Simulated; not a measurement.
# S8Sc4Mn2, LDA: a self-consistent calculation at fixed positions

Program: an electronic-structure code (development build), plane waves with its own PAW datasets. The cell is strained, with displaced atoms. It was generated, and needn't be a real material.

## Input

Lengths are in Å, energies in eV and positions fractional. Keys for the starting density, mixing and convergence are left out.

```yaml
crystal:
  lattice:
    - [-0.039049, 5.616544, 5.414442]
    - [5.162463, 0.141158, 5.234235]
    - [5.334763, 5.608637, -0.031142]
  atoms:
    - { symbol: S, position: [0.286793, 0.249211, 0.253854] }
    - { symbol: S, position: [0.30024, 0.683987, 0.744836] }
    - { symbol: S, position: [0.259381, 0.259121, 0.719936] }
    - { symbol: S, position: [0.743227, 0.238145, 0.740169] }
    - { symbol: S, position: [0.763411, 0.259026, 0.209275] }
    - { symbol: S, position: [0.766425, 0.744522, 0.748103] }
    - { symbol: S, position: [0.236283, 0.777927, 0.215892] }
    - { symbol: S, position: [0.748486, 0.783526, 0.273548] }
    - { symbol: Sc, position: [0.510479, 0.471586, 0.484915] }
    - { symbol: Sc, position: [0.980089, 0.490286, 0.537526] }
    - { symbol: Sc, position: [0.540086, 0.502804, 0.978497] }
    - { symbol: Sc, position: [0.54154, 0.965407, 0.483765] }
    - { symbol: Mn, position: [0.099363, 0.125009, 0.158197] }
    - { symbol: Mn, position: [0.854817, 0.90691, 0.867884] }
kpoints:
  mp_grid: { grid: [3, 3, 3], shift: [0.0, 0.0, 0.0] }
magnetization:
  spin_polarized: false
scf:
  occupations: { method: fermi_dirac }
  lower_state_search: "off"
hamiltonian:
  pseudopotentials: { kind: paw }
  xc: lda
basis:
  ecutwfc: 420
```

## Result

- Free energy: -23007.4240 eV per cell, -1643.3874 eV per atom (its zero depends on the PAW datasets)
- Energy extrapolated to zero smearing: -23007.0211 eV per cell
- Valence electrons: 122
- k-points at the start of the run: 14
- Spin: not polarised

Electrons near each atom are the smooth valence density's integral over a sphere (radii in Å: S 1.32, Sc 1.40, Mn 1.40). The spheres may overlap, only waves up to 11 Å⁻¹ are summed, and the values aren't ionic charges.

| Atom | Electrons |
|---|---|
| S 1 | 5.22 |
| S 2 | 5.24 |
| S 3 | 5.27 |
| S 4 | 5.57 |
| S 5 | 5.46 |
| S 6 | 5.43 |
| S 7 | 5.34 |
| S 8 | 5.50 |
| Sc 9 | 9.51 |
| Sc 10 | 9.51 |
| Sc 11 | 9.58 |
| Sc 12 | 9.87 |
| Mn 13 | 14.51 |
| Mn 14 | 14.54 |

Long-wave Fourier components of the smooth valence density, as its integral over the cell times exp(-iG·r), in electrons:

| h k l | d, Å | Re | Im |
|---|---|---|---|
| 1 0 0 | 6.300 | -0.75 | 9.50 |
| 0 0 1 | 6.290 | -1.85 | 0.54 |
| 1 1 1 | 6.231 | 2.12 | -2.75 |
| 0 1 0 | 6.021 | 1.91 | -2.67 |
| 1 0 1 | 5.539 | -2.76 | -0.14 |
| 1 1 0 | 5.335 | 2.88 | 0.34 |
| 0 1 1 | 5.264 | -0.55 | -6.20 |
| 2 1 1 | 3.898 | -22.9 | 0.17 |
| 1 1 2 | 3.865 | -23.1 | -0.18 |
| 1 0 -1 | 3.825 | 23.3 | 2.64 |
| 0 1 -1 | 3.790 | 22.3 | 5.57 |
| 1 -1 0 | 3.768 | 23.7 | 6.21 |
| 1 2 1 | 3.674 | -22.6 | 8.55 |
| 2 1 2 | 3.350 | -24.7 | 0.13 |

This state isn't known to be the ground state.
